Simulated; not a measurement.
# F11Hf2InNa, a composed functional: a self-consistent calculation at fixed positions

Program: an electronic-structure code (development build), plane waves with its own PAW datasets. The cell is a known structure type with other elements put in, at an estimated volume. It was generated, and needn't be a real material.

## Input

Lengths are in Å, energies in eV and positions fractional. Keys for the starting density, mixing and convergence are left out.

```yaml
crystal:
  lattice:
    - [4.60579, 3.419059, 0.0]
    - [4.60579, -3.419059, 0.0]
    - [3.443209, 0.0, -7.028461]
  atoms:
    - { symbol: F, position: [0.26589, 0.26589, 0.89111] }
    - { symbol: F, position: [0.73411, 0.73411, 0.10889] }
    - { symbol: Hf, position: [0.50282, 0.50282, 0.7662] }
    - { symbol: Hf, position: [0.49718, 0.49718, 0.2338] }
    - { symbol: In, position: [0.0, 0.0, 0.5] }
    - { symbol: F, position: [0.5, 0.5, 0.5] }
    - { symbol: F, position: [0.22143, 0.80249, 0.69197] }
    - { symbol: F, position: [0.19751, 0.77857, 0.30803] }
    - { symbol: F, position: [0.77857, 0.19751, 0.30803] }
    - { symbol: F, position: [0.80249, 0.22143, 0.69197] }
    - { symbol: F, position: [0.33117, 0.66883, 0.0] }
    - { symbol: F, position: [0.66883, 0.33117, 0.0] }
    - { symbol: Na, position: [0.0, 0.0, 0.0] }
    - { symbol: F, position: [0.25288, 0.25288, 0.35132] }
    - { symbol: F, position: [0.74712, 0.74712, 0.64868] }
kpoints:
  mp_grid: { grid: [4, 4, 3], shift: [0.5, 0.5, 0.0] }
magnetization:
  spin_polarized: false
scf:
  occupations: { method: fermi_dirac }
  lower_state_search: "off"
hamiltonian:
  pseudopotentials: { kind: paw }
  xc: { exchange: { b88: 0.69, rpw86: 0.31 }, correlation: pbe }
basis:
  ecutwfc: 420
```

## Result

- Free energy: -47597.0389 eV per cell, -3173.1359 eV per atom (its zero depends on the PAW datasets)
- Energy extrapolated to zero smearing: -47596.9974 eV per cell
- Valence electrons: 151
- k-points at the start of the run: 16
- Spin: not polarised

Electrons near each atom are the smooth valence density's integral over a sphere (radii in Å: F 0.96, Hf 1.40, In 1.40, Na 1.40). The spheres may overlap, only waves up to 11 Å⁻¹ are summed, and the values aren't ionic charges.

| Atom | Electrons |
|---|---|
| F 1 | 6.75 |
| F 2 | 6.75 |
| Hf 3 | 24.30 |
| Hf 4 | 24.30 |
| In 5 | 11.71 |
| F 6 | 6.78 |
| F 7 | 6.76 |
| F 8 | 6.76 |
| F 9 | 6.76 |
| F 10 | 6.76 |
| F 11 | 6.77 |
| F 12 | 6.77 |
| Na 13 | 8.37 |
| F 14 | 6.77 |
| F 15 | 6.77 |

Long-wave Fourier components of the smooth valence density, as its integral over the cell times exp(-iG·r), in electrons:

| h k l | d, Å | Re | Im |
|---|---|---|---|
| 0 0 1 | 7.029 | 1.27 | 0.00 |
| 0 1 0 | 5.271 | -33.5 | 0.00 |
| 1 0 0 | 5.271 | -33.5 | 0.00 |
| 0 1 1 | 4.932 | -12.3 | 0.00 |
| 1 0 1 | 4.932 | -12.3 | 0.00 |
| 1 1 1 | 4.544 | 1.11 | 0.00 |
| 1 1 0 | 4.136 | 75.7 | 0.00 |
| 0 1 -1 | 3.743 | -6.05 | 0.00 |
| 1 0 -1 | 3.743 | -6.05 | 0.00 |
| 1 1 2 | 3.560 | -25.0 | 0.00 |
| 0 0 2 | 3.514 | -22.4 | 0.00 |
| 1 -1 0 | 3.419 | 55.1 | 0.00 |
| 0 1 2 | 3.396 | 57.6 | 0.00 |
| 1 0 2 | 3.396 | 57.6 | 0.00 |

This state isn't known to be the ground state.
